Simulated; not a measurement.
# Fe4O8H4, PBE +U: a self-consistent calculation at fixed positions

Program: an electronic-structure code (development build), plane waves with its own PAW datasets. The cell is a known structure type with other elements put in, at an estimated volume. It was generated, and needn't be a real material.

## Input

Lengths are in Å, energies in eV and positions fractional. Keys for the starting density, mixing and convergence are left out.

```yaml
crystal:
  lattice:
    - [-7.8498138, 0.0, 0.0]
    - [0.0, 0.0, 3.10341476]
    - [0.0, 6.34374487, 1.55170738]
  atoms:
    - { symbol: Fe, position: [0.375, 0.322, 0.356], spin: 4.0 }
    - { symbol: Fe, position: [0.875, 0.322, 0.356], spin: -4.0 }
    - { symbol: Fe, position: [0.125, 0.678, 0.644], spin: 4.0 }
    - { symbol: Fe, position: [0.625, 0.678, 0.644], spin: -4.0 }
    - { symbol: O, position: [0.375, 0.718, 0.564], spin: 0.0 }
    - { symbol: O, position: [0.875, 0.718, 0.564], spin: 0.0 }
    - { symbol: O, position: [0.125, 0.282, 0.436], spin: 0.0 }
    - { symbol: O, position: [0.625, 0.282, 0.436], spin: 0.0 }
    - { symbol: O, position: [0.375, 0.925, 0.15], spin: 0.0 }
    - { symbol: O, position: [0.875, 0.925, 0.15], spin: 0.0 }
    - { symbol: O, position: [0.125, 0.075, 0.85], spin: 0.0 }
    - { symbol: O, position: [0.625, 0.075, 0.85], spin: 0.0 }
    - { symbol: H, position: [0.0, 0.0, 0.0], spin: 0.0 }
    - { symbol: H, position: [0.5, 0.0, 0.0], spin: 0.0 }
    - { symbol: H, position: [0.25, 0.0, 0.0], spin: 0.0 }
    - { symbol: H, position: [0.75, 0.0, 0.0], spin: 0.0 }
kpoints:
  mp_grid: { grid: [3, 6, 3], shift: [0.0, 0.5, 0.5] }
magnetization:
  spin_polarized: true
scf:
  occupations: { method: cold, width: 0.0251 }
hamiltonian:
  pseudopotentials: { kind: paw }
  xc: pbe
  hubbard: { projectors: atomic, sites: [{ species: Fe, l: d, u_eff: 1.73 }] }
basis:
  ecutwfc: 420
```

## Result

- Free energy: -22517.6242 eV per cell, -1407.3515 eV per atom (its zero depends on the PAW datasets)
- Energy extrapolated to zero smearing: -22517.6242 eV per cell
- Valence electrons: 116
- k-points at the start of the run: 27
- Spin: collinear
- Total spin moment of the cell: about 0.0 μB

Electrons near each atom are the smooth valence density's integral over a sphere (radii in Å: Fe 1.40, O 0.95, H 0.66). The spheres may overlap, only waves up to 11 Å⁻¹ are summed, and the values aren't ionic charges. The spin moments are the program's own, from other spheres that don't overlap.

| Atom | Electrons | Spin moment, μB |
|---|---|---|
| Fe 1 | 15.75 | 3.77 |
| Fe 2 | 15.75 | -3.77 |
| Fe 3 | 15.75 | 3.77 |
| Fe 4 | 15.75 | -3.77 |
| O 5 | 5.71 | 0.18 |
| O 6 | 5.71 | -0.18 |
| O 7 | 5.71 | 0.18 |
| O 8 | 5.71 | -0.18 |
| O 9 | 5.70 | 0.12 |
| O 10 | 5.70 | -0.12 |
| O 11 | 5.70 | 0.12 |
| O 12 | 5.70 | -0.12 |
| H 13 | 0.59 | 0.00 |
| H 14 | 0.59 | 0.00 |
| H 15 | 0.59 | 0.01 |
| H 16 | 0.59 | -0.01 |

Long-wave Fourier components of the smooth valence density, as its integral over the cell times exp(-iG·r), in electrons:

| h k l | d, Å | Re | Im |
|---|---|---|---|
| 0 0 1 | 6.344 | -39.9 | 0.00 |
| 2 0 1 | 3.338 | 45.0 | 0.00 |
| 2 0 -1 | 3.338 | -45.0 | 0.00 |
| 0 0 2 | 3.172 | -1.55 | 0.00 |
| 0 1 0 | 3.014 | -5.13 | 0.00 |
| 0 1 1 | 3.014 | -5.13 | 0.00 |
| 0 1 2 | 2.502 | 52.1 | 0.00 |
| 0 1 -1 | 2.502 | 52.1 | 0.00 |
| 2 0 2 | 2.467 | -12.8 | 0.00 |
| 2 0 -2 | 2.467 | 12.8 | 0.00 |
| 2 1 0 | 2.391 | 13.4 | 0.00 |
| 2 1 1 | 2.391 | -13.4 | 0.00 |
| 2 -1 0 | 2.391 | -13.4 | 0.00 |
| 2 -1 -1 | 2.391 | 13.4 | 0.00 |

This state isn't known to be the ground state.
